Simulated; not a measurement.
# Fe2, PBE with spin-orbit coupling: a self-consistent calculation at fixed positions

Program: an electronic-structure code (development build), plane waves with its own PAW datasets. The cell is a known structure type with other elements put in, at an estimated volume. It was generated, and needn't be a real material.

## Input

Lengths are in Å, energies in eV and positions fractional. Keys for the starting density, mixing and convergence are left out.

```yaml
crystal:
  lattice:
    - [2.55668654, 0.00845719, -0.0765632]
    - [-1.37485314, 2.16239253, 0.06323109]
    - [-0.08036421, -0.27507072, 4.22184341]
  atoms:
    - { symbol: Fe, position: [0.303564041, 0.622503885, 0.258020635], spin: 2.46, spin_axis: [-0.90968, 0.25794, -0.32549] }
    - { symbol: Fe, position: [0.726313031, 0.360536351, 0.735949145], spin: 2.46, spin_axis: [-0.18145, 0.45814, 0.87016] }
kpoints:
  mp_grid: { grid: [8, 8, 4], shift: [0.5, 0.0, 0.5] }
magnetization:
  noncollinear: true
  spin_orbit: true
scf:
  occupations: { method: fermi_dirac, width: 0.0425 }
hamiltonian:
  pseudopotentials: { kind: paw_fr }
  xc: pbe
basis:
  ecutwfc: 420
```

## Result

The moments were held by a constraint that the input above leaves out: spin_locking {"lock_directions": true}.

- Free energy: -8960.9136 eV per cell, -4480.4568 eV per atom (its zero depends on the PAW datasets)
- Energy extrapolated to zero smearing: -8960.9045 eV per cell
- Valence electrons: 32
- k-points at the start of the run: 256
- Spin: spinor wavefunctions
- Total spin moment of the cell: about (-2.2, 1.4, 1.1) μB

Electrons near each atom are the smooth valence density's integral over a sphere (radii in Å: Fe 1.40). The spheres may overlap, only waves up to 11 Å⁻¹ are summed, and the values aren't ionic charges. The spin moments are the program's own, under a smooth weight round each atom that overlaps its neighbours', so an atom can show some of a neighbour's spin and they needn't add up to the total.

| Atom | Electrons | Spin moment (x, y, z), μB |
|---|---|---|
| Fe 1 | 15.97 | -1.80, 0.52, -0.63 |
| Fe 2 | 15.97 | -0.37, 0.91, 1.71 |

Long-wave Fourier components of the smooth valence density, as its integral over the cell times exp(-iG·r), in electrons:

| h k l | d, Å | Re | Im |
|---|---|---|---|
| 0 0 1 | 4.220 | -1.85 | -0.04 |
| 1 -1 0 | 2.242 | -10.1 | 1.49 |
| 0 1 0 | 2.164 | -12.2 | -0.65 |
| 1 0 0 | 2.157 | -4.27 | 0.40 |
| 0 0 2 | 2.110 | -17.4 | -0.66 |
| 1 -1 -1 | 1.994 | -13.1 | 2.19 |
| 1 0 -1 | 1.978 | 16.1 | -1.83 |
| 0 1 -1 | 1.970 | -11.2 | -0.39 |
| 1 -1 1 | 1.966 | 14.2 | -1.83 |
| 0 1 1 | 1.884 | 12.2 | 0.88 |
| 1 0 1 | 1.868 | -14.7 | 1.11 |
| 1 0 -2 | 1.565 | 1.31 | -0.17 |
| 0 1 -2 | 1.554 | 9.66 | 0.15 |
| 1 -1 -2 | 1.550 | 8.04 | -1.50 |
